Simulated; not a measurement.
# Co2IGd2, PBE: a self-consistent calculation at fixed positions

Program: an electronic-structure code (development build), plane waves with its own PAW datasets. The cell is a known structure type with other elements put in, then strained and with its atoms displaced. It was generated, and needn't be a real material.

## Input

Lengths are in Å, energies in eV and positions fractional. Keys for the starting density, mixing and convergence are left out.

```yaml
crystal:
  lattice:
    - [-2.270206, 3.040384, 4.740637]
    - [4.539789, 0.003624, -0.002636]
    - [2.275069, 3.052973, -4.746417]
  atoms:
    - { symbol: Co, position: [0.726915, 0.500132, 0.723035] }
    - { symbol: Co, position: [0.27351, 0.499236, 0.277542] }
    - { symbol: I, position: [0.003881, 0.995437, 0.00772] }
    - { symbol: Gd, position: [0.293121, 0.788934, 0.711138] }
    - { symbol: Gd, position: [0.699643, 0.210023, 0.294967] }
kpoints:
  mp_grid: { grid: [4, 5, 4], shift: [0.0, 0.0, 0.5] }
magnetization:
  spin_polarized: false
scf:
  occupations: { method: fermi_dirac }
  lower_state_search: "off"
hamiltonian:
  pseudopotentials: { kind: paw }
  xc: pbe
basis:
  ecutwfc: 420
```

## Result

- Free energy: -36414.9512 eV per cell, -7282.9902 eV per atom (its zero depends on the PAW datasets)
- Energy extrapolated to zero smearing: -36413.9861 eV per cell
- Valence electrons: 87
- k-points at the start of the run: 40
- Spin: not polarised

Electrons near each atom are the smooth valence density's integral over a sphere (radii in Å: Co 1.39, I 1.40, Gd 1.40). The spheres may overlap, only waves up to 11 Å⁻¹ are summed, and the values aren't ionic charges.

| Atom | Electrons |
|---|---|
| Co 1 | 16.28 |
| Co 2 | 16.30 |
| I 3 | 15.04 |
| Gd 4 | 15.74 |
| Gd 5 | 15.74 |

Long-wave Fourier components of the smooth valence density, as its integral over the cell times exp(-iG·r), in electrons:

| h k l | d, Å | Re | Im |
|---|---|---|---|
| 0 0 1 | 5.131 | 0.99 | -0.52 |
| 1 0 0 | 5.122 | 0.91 | -0.52 |
| 1 0 -1 | 4.742 | 19.6 | -0.67 |
| 1 -1 -1 | 4.097 | -8.38 | 0.30 |
| 0 1 0 | 4.093 | -9.92 | 0.33 |
| 0 1 1 | 3.643 | -7.97 | 0.16 |
| 1 -1 0 | 3.638 | -8.48 | -1.10 |
| 1 0 1 | 3.047 | 7.43 | -0.59 |
| 1 -1 -2 | 2.892 | 31.6 | 1.42 |
| 0 1 -1 | 2.887 | 31.8 | 1.17 |
| 1 1 0 | 2.886 | 30.8 | 0.51 |
| 2 -1 -1 | 2.886 | 29.6 | 0.74 |
| 1 0 -2 | 2.808 | 19.2 | 1.56 |
| 2 0 -1 | 2.804 | 21.4 | 0.97 |

This state isn't known to be the ground state.
